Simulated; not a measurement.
# Zn3Te3Ag2P2Eu2, PBE: a self-consistent calculation at fixed positions

Program: an electronic-structure code (development build), plane waves with its own PAW datasets. The cell is a stack of two films. It was generated, and needn't be a real material.

## Input

Lengths are in Å, energies in eV and positions fractional. Keys for the starting density, mixing and convergence are left out.

```yaml
crystal:
  lattice:
    - [4.375492, 0.033444, 0.078209]
    - [2.158782, -3.771085, 0.046531]
    - [0.346027, -0.037939, 19.822346]
  atoms:
    - { symbol: Zn, position: [0.614701, 0.538505, 0.046287] }
    - { symbol: Zn, position: [0.915174, 0.871717, 0.217057] }
    - { symbol: Zn, position: [0.212926, 0.214273, 0.404703] }
    - { symbol: Te, position: [0.29021, 0.227477, 0.138098] }
    - { symbol: Te, position: [0.556267, 0.558888, 0.316413] }
    - { symbol: Te, position: [0.95607, 0.874759, 0.486616] }
    - { symbol: Ag, position: [0.621155, 0.836003, 0.835085] }
    - { symbol: Ag, position: [0.976006, 0.142343, 0.620525] }
    - { symbol: P, position: [0.630299, 0.810073, 0.618743] }
    - { symbol: P, position: [0.009316, 0.118368, 0.837343] }
    - { symbol: Eu, position: [0.326311, 0.489652, 0.943858] }
    - { symbol: Eu, position: [0.28985, 0.500586, 0.719146] }
kpoints:
  mp_grid: { grid: [5, 5, 1], shift: [0.0, 0.0, 0.5] }
magnetization:
  spin_polarized: false
scf:
  occupations: { method: fermi_dirac }
  lower_state_search: "off"
hamiltonian:
  pseudopotentials: { kind: paw }
  xc: pbe
basis:
  ecutwfc: 420
```

## Result

- Free energy: -65111.1896 eV per cell, -5425.9325 eV per atom (its zero depends on the PAW datasets)
- Energy extrapolated to zero smearing: -65110.2279 eV per cell
- Valence electrons: 166
- k-points at the start of the run: 13
- Spin: not polarised

Electrons near each atom are the smooth valence density's integral over a sphere (radii in Å: Zn 1.40, Te 1.40, Ag 1.40, P 1.39, Eu 1.40). The spheres may overlap, only waves up to 11 Å⁻¹ are summed, and the values aren't ionic charges.

| Atom | Electrons |
|---|---|
| Zn 1 | 11.14 |
| Zn 2 | 10.85 |
| Zn 3 | 10.90 |
| Te 4 | 14.03 |
| Te 5 | 13.98 |
| Te 6 | 13.98 |
| Ag 7 | 18.22 |
| Ag 8 | 18.19 |
| P 9 | 4.40 |
| P 10 | 4.52 |
| Eu 11 | 14.76 |
| Eu 12 | 14.66 |

Long-wave Fourier components of the smooth valence density, as its integral over the cell times exp(-iG·r), in electrons:

| h k l | d, Å | Re | Im |
|---|---|---|---|
| 0 0 1 | 19.813 | -0.59 | 9.23 |
| 0 0 2 | 9.906 | -6.50 | 0.17 |
| 0 0 3 | 6.604 | -1.68 | 1.33 |
| 0 0 4 | 4.953 | -16.4 | 4.27 |
| 0 0 5 | 3.963 | 3.87 | -12.3 |
| 1 0 0 | 3.813 | -2.94 | -9.39 |
| 0 1 0 | 3.787 | -5.01 | 1.82 |
| 1 0 1 | 3.764 | -32.6 | -1.44 |
| 1 1 0 | 3.762 | 5.43 | 5.71 |
| 1 0 -1 | 3.724 | -32.3 | -3.33 |
| 0 1 1 | 3.723 | -27.4 | 8.14 |
| 1 1 1 | 3.719 | -14.3 | 5.53 |
| 0 1 -1 | 3.717 | -17.8 | 3.05 |
| 1 1 -1 | 3.674 | -8.95 | 3.35 |

This state isn't known to be the ground state.
